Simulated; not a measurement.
# Cu2O2Cl2, LDA: a self-consistent calculation at fixed positions

Program: an electronic-structure code (development build), plane waves with its own PAW datasets. The cell is a known structure type with other elements put in, at an estimated volume. It was generated, and needn't be a real material.

## Input

Lengths are in Å, energies in eV and positions fractional. Keys for the starting density, mixing and convergence are left out.

```yaml
crystal:
  lattice:
    - [3.60980211, 0.0, 0.0]
    - [0.0, 3.3238394, 0.0]
    - [0.0, 0.0, 8.12991758]
  atoms:
    - { symbol: Cu, position: [0.25, 0.75, 0.1108], spin: 1, spin_axis: [-0.48162, 0.79164, 0.37595] }
    - { symbol: Cu, position: [0.75, 0.25, 0.8892], spin: 1, spin_axis: [-0.2191, 0.68003, 0.69968] }
    - { symbol: O, position: [0.25, 0.25, 0.945] }
    - { symbol: O, position: [0.75, 0.75, 0.055] }
    - { symbol: Cl, position: [0.25, 0.25, 0.328] }
    - { symbol: Cl, position: [0.75, 0.75, 0.672] }
kpoints:
  mp_grid: { grid: [5, 5, 3], shift: [0.0, 0.0, 0.5] }
magnetization:
  noncollinear: true
  spin_orbit: false
scf:
  occupations: { method: fermi_dirac }
hamiltonian:
  pseudopotentials: { kind: paw }
  xc: lda
basis:
  ecutwfc: 420
```

## Result

- Free energy: -16306.8527 eV per cell, -2717.8088 eV per atom (its zero depends on the PAW datasets)
- Energy extrapolated to zero smearing: -16306.7666 eV per cell
- Valence electrons: 64
- k-points at the start of the run: 18
- Spin: spinor wavefunctions, with every site's spin moment under 0.01 μB

Electrons near each atom are the smooth valence density's integral over a sphere (radii in Å: Cu 1.40, O 0.95, Cl 1.28). The spheres may overlap, only waves up to 11 Å⁻¹ are summed, and the values aren't ionic charges.

| Atom | Electrons |
|---|---|
| Cu 1 | 19.12 |
| Cu 2 | 19.12 |
| O 3 | 5.57 |
| O 4 | 5.57 |
| Cl 5 | 6.06 |
| Cl 6 | 6.06 |

Long-wave Fourier components of the smooth valence density, as its integral over the cell times exp(-iG·r), in electrons:

| h k l | d, Å | Re | Im |
|---|---|---|---|
| 0 0 1 | 8.130 | 32.6 | 0.00 |
| 0 0 2 | 4.065 | 8.12 | 0.00 |
| 1 0 1 | 3.299 | -22.8 | 0.00 |
| 1 0 -1 | 3.299 | 22.8 | 0.00 |
| 0 1 1 | 3.077 | 15.3 | 0.00 |
| 0 1 -1 | 3.077 | -15.3 | 0.00 |
| 0 0 3 | 2.710 | -3.56 | 0.00 |
| 1 0 2 | 2.699 | -17.1 | 0.00 |
| 1 0 -2 | 2.699 | 17.1 | 0.00 |
| 0 1 2 | 2.573 | 35.6 | 0.00 |
| 0 1 -2 | 2.573 | -35.6 | 0.00 |
| 1 1 0 | 2.445 | 13.7 | 0.00 |
| 1 -1 0 | 2.445 | -13.7 | 0.00 |
| 1 1 1 | 2.342 | 14.7 | 0.00 |

This state isn't known to be the ground state.
